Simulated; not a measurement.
# CdHgO2Cu, PBE: a self-consistent calculation at fixed positions

Program: an electronic-structure code (development build), plane waves with its own PAW datasets. The cell is a crystal's, with a point defect. It was generated, and needn't be a real material.

## Input

Lengths are in Å, energies in eV and positions fractional. Keys for the starting density, mixing and convergence are left out.

```yaml
crystal:
  lattice:
    - [3.080542, 1.816764, 0.002263]
    - [3.068774, -1.796538, -0.013559]
    - [0.145105, -0.026485, -6.12644]
  atoms:
    - { symbol: Cd, position: [0.990442, 0.998262, 0.005517], spin: 0.0 }
    - { symbol: Hg, position: [0.484536, 0.496111, 0.502023], spin: 0.0 }
    - { symbol: O, position: [0.321766, 0.333866, 0.202852], spin: 0.0 }
    - { symbol: O, position: [0.64375, 0.677005, 0.791467], spin: 0.0 }
    - { symbol: Cu, position: [0.682559, 0.901994, 0.308542], spin: 1.0 }
kpoints:
  mp_grid: { grid: [6, 6, 3], shift: [0.0, 0.5, 0.0] }
magnetization:
  spin_polarized: true
scf:
  occupations: { method: fermi_dirac }
hamiltonian:
  pseudopotentials: { kind: paw }
  xc: pbe
basis:
  ecutwfc: 420
```

## Result

- Free energy: -29820.5339 eV per cell, -5964.1068 eV per atom (its zero depends on the PAW datasets)
- Energy extrapolated to zero smearing: -29820.5030 eV per cell
- Valence electrons: 71
- k-points at the start of the run: 54
- Spin: collinear, with every site's spin moment under 0.01 μB

Electrons near each atom are the smooth valence density's integral over a sphere (radii in Å: Cd 1.40, Hg 1.40, O 0.95, Cu 1.40). The spheres may overlap, only waves up to 11 Å⁻¹ are summed, and the values aren't ionic charges.

| Atom | Electrons |
|---|---|
| Cd 1 | 18.74 |
| Hg 2 | 19.02 |
| O 3 | 5.87 |
| O 4 | 5.53 |
| Cu 5 | 20.58 |

Long-wave Fourier components of the smooth valence density, as its integral over the cell times exp(-iG·r), in electrons:

| h k l | d, Å | Re | Im |
|---|---|---|---|
| 0 0 1 | 6.126 | -2.96 | -16.7 |
| 1 0 0 | 3.124 | -9.91 | 12.6 |
| 0 1 0 | 3.106 | 8.74 | 8.55 |
| 1 1 0 | 3.074 | 9.10 | 9.60 |
| 0 0 2 | 3.063 | 7.75 | 8.38 |
| 0 1 1 | 2.793 | 19.6 | -13.7 |
| 1 0 1 | 2.789 | 30.4 | 1.03 |
| 1 0 -1 | 2.777 | 20.0 | -7.01 |
| 1 1 1 | 2.776 | 18.0 | 8.37 |
| 0 1 -1 | 2.748 | 18.5 | 8.43 |
| 1 1 -1 | 2.720 | -9.10 | -14.2 |
| 0 1 2 | 2.204 | -11.2 | 0.84 |
| 1 1 2 | 2.198 | 29.0 | -10.1 |
| 1 0 2 | 2.193 | -2.36 | -12.4 |

This state isn't known to be the ground state.
